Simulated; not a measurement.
# Ni9Dy3, r2SCAN: a self-consistent calculation at fixed positions

Program: an electronic-structure code (development build), plane waves with its own PAW datasets. The cell is strained, with displaced atoms. It was generated, and needn't be a real material.

## Input

Lengths are in Å, energies in eV and positions fractional. Keys for the starting density, mixing and convergence are left out.

```yaml
crystal:
  lattice:
    - [2.458077, 4.227289, 0.044132]
    - [-2.533894, 4.271061, -0.017205]
    - [0.125608, -2.807353, 8.287203]
  atoms:
    - { symbol: Ni, position: [0.555605, 0.102166, 0.253251] }
    - { symbol: Ni, position: [0.56617, 0.606608, 0.242341] }
    - { symbol: Ni, position: [0.082155, 0.591708, 0.253267] }
    - { symbol: Ni, position: [0.407363, 0.915989, 0.742305] }
    - { symbol: Ni, position: [0.906304, 0.434243, 0.755961] }
    - { symbol: Ni, position: [0.418964, 0.421639, 0.760864] }
    - { symbol: Dy, position: [0.151669, 0.148974, 0.424138] }
    - { symbol: Dy, position: [0.872594, 0.843827, 0.572228] }
    - { symbol: Ni, position: [0.35636, 0.340521, 0.991225] }
    - { symbol: Ni, position: [0.676147, 0.667221, 0.006686] }
    - { symbol: Ni, position: [0.508223, 0.501669, 0.492035] }
    - { symbol: Dy, position: [0.998784, 0.015622, 0.005029] }
kpoints:
  mp_grid: { grid: [4, 4, 2], shift: [0.5, 0.0, 0.0] }
magnetization:
  spin_polarized: false
scf:
  occupations: { method: fermi_dirac }
  lower_state_search: standard
hamiltonian:
  pseudopotentials: { kind: paw }
  xc: r2scan
basis:
  ecutwfc: 500
```

## Result

- Free energy: -84451.2242 eV per cell, -7037.6020 eV per atom (its zero depends on the PAW datasets)
- Energy extrapolated to zero smearing: -84450.6492 eV per cell
- Valence electrons: 222
- k-points at the start of the run: 16
- Spin: not polarised

Electrons near each atom are the smooth valence density's integral over a sphere (radii in Å: Ni 1.38, Dy 1.40). The spheres may overlap, only waves up to 11 Å⁻¹ are summed, and the values aren't ionic charges.

| Atom | Electrons |
|---|---|
| Ni 1 | 17.87 |
| Ni 2 | 17.89 |
| Ni 3 | 17.86 |
| Ni 4 | 17.83 |
| Ni 5 | 17.81 |
| Ni 6 | 17.86 |
| Dy 7 | 18.00 |
| Dy 8 | 17.97 |
| Ni 9 | 17.76 |
| Ni 10 | 17.77 |
| Ni 11 | 17.87 |
| Dy 12 | 17.86 |

Long-wave Fourier components of the smooth valence density, as its integral over the cell times exp(-iG·r), in electrons:

| h k l | d, Å | Re | Im |
|---|---|---|---|
| 0 0 1 | 8.294 | 3.75 | -1.65 |
| 0 1 0 | 4.260 | -25.9 | 2.51 |
| 1 0 0 | 4.226 | -26.0 | -2.46 |
| 1 1 -1 | 4.184 | -17.7 | -0.50 |
| 0 0 2 | 4.147 | -12.7 | 2.95 |
| 0 1 -1 | 4.118 | -8.25 | -0.38 |
| 1 1 0 | 4.029 | -6.24 | -1.04 |
| 1 0 -1 | 4.009 | -5.82 | 0.44 |
| 1 0 1 | 3.561 | -1.13 | 4.87 |
| 0 1 1 | 3.528 | 1.13 | -4.07 |
| 1 1 -2 | 3.498 | 11.0 | 1.64 |
| 0 1 -2 | 3.299 | -4.27 | 1.76 |
| 1 1 1 | 3.242 | 5.80 | 1.69 |
| 1 0 -2 | 3.203 | 1.64 | 7.33 |

This state isn't known to be the ground state.
